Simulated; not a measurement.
# La2Ru2O3Se2, PBEsol with spin-orbit coupling: a self-consistent calculation at fixed positions

Program: an electronic-structure code (development build), plane waves with its own PAW datasets. The cell is a known structure type with other elements put in, at an estimated volume. It was generated, and needn't be a real material.

## Input

Lengths are in Å, energies in eV and positions fractional. Keys for the starting density, mixing and convergence are left out.

```yaml
crystal:
  lattice:
    - [0.0, 4.115016, 0.0]
    - [4.115016, 0.0, 0.0]
    - [2.057508, 2.057508, -9.315184]
  atoms:
    - { symbol: La, position: [0.68311, 0.68311, 0.63378] }
    - { symbol: La, position: [0.31689, 0.31689, 0.36622] }
    - { symbol: Ru, position: [0.0, 0.5, 0.0] }
    - { symbol: Ru, position: [0.5, 0.0, 0.0] }
    - { symbol: O, position: [0.25, 0.75, 0.5] }
    - { symbol: O, position: [0.75, 0.25, 0.5] }
    - { symbol: O, position: [0.5, 0.5, 0.0] }
    - { symbol: Se, position: [0.09517, 0.09517, 0.80966] }
    - { symbol: Se, position: [0.90483, 0.90483, 0.19034] }
kpoints:
  mp_grid: { grid: [5, 5, 2], shift: [0.5, 0.5, 0.5] }
magnetization:
  noncollinear: true
  spin_orbit: true
scf:
  occupations: { method: cold, width: 0.0107 }
hamiltonian:
  pseudopotentials: { kind: paw_fr }
  xc: pbesol
basis:
  ecutwfc: 420
```

## Result

- Free energy: -36507.9754 eV per cell, -4056.4417 eV per atom (its zero depends on the PAW datasets)
- Energy extrapolated to zero smearing: -36507.9753 eV per cell
- Valence electrons: 104
- k-points at the start of the run: 15
- Spin: spinor wavefunctions, with every site's spin moment under 0.01 μB

Electrons near each atom are the smooth valence density's integral over a sphere (radii in Å: La 1.40, Ru 1.40, O 0.95, Se 1.40). The spheres may overlap, only waves up to 11 Å⁻¹ are summed, and the values aren't ionic charges.

| Atom | Electrons |
|---|---|
| La 1 | 8.23 |
| La 2 | 8.23 |
| Ru 3 | 15.19 |
| Ru 4 | 15.19 |
| O 5 | 5.66 |
| O 6 | 5.66 |
| O 7 | 5.69 |
| Se 8 | 15.07 |
| Se 9 | 15.07 |

Long-wave Fourier components of the smooth valence density, as its integral over the cell times exp(-iG·r), in electrons:

| h k l | d, Å | Re | Im |
|---|---|---|---|
| 0 0 1 | 9.315 | 22.5 | 0.00 |
| 0 0 2 | 4.658 | 20.5 | 0.00 |
| 0 1 0 | 4.018 | 11.1 | 0.00 |
| 0 1 1 | 4.018 | 11.1 | 0.00 |
| 1 0 0 | 4.018 | 11.1 | 0.00 |
| 1 0 1 | 4.018 | 11.1 | 0.00 |
| 0 1 2 | 3.430 | -0.53 | 0.00 |
| 0 1 -1 | 3.430 | -0.52 | 0.00 |
| 1 0 2 | 3.430 | -0.53 | 0.00 |
| 1 0 -1 | 3.430 | -0.52 | 0.00 |
| 0 0 3 | 3.105 | 1.72 | 0.00 |
| 1 1 1 | 2.910 | 5.48 | 0.00 |
| 1 -1 0 | 2.910 | 5.48 | 0.00 |
| 1 1 0 | 2.777 | -2.35 | 0.00 |

A later search on this cell and these settings reached a lower state, so the state above isn't the ground state.
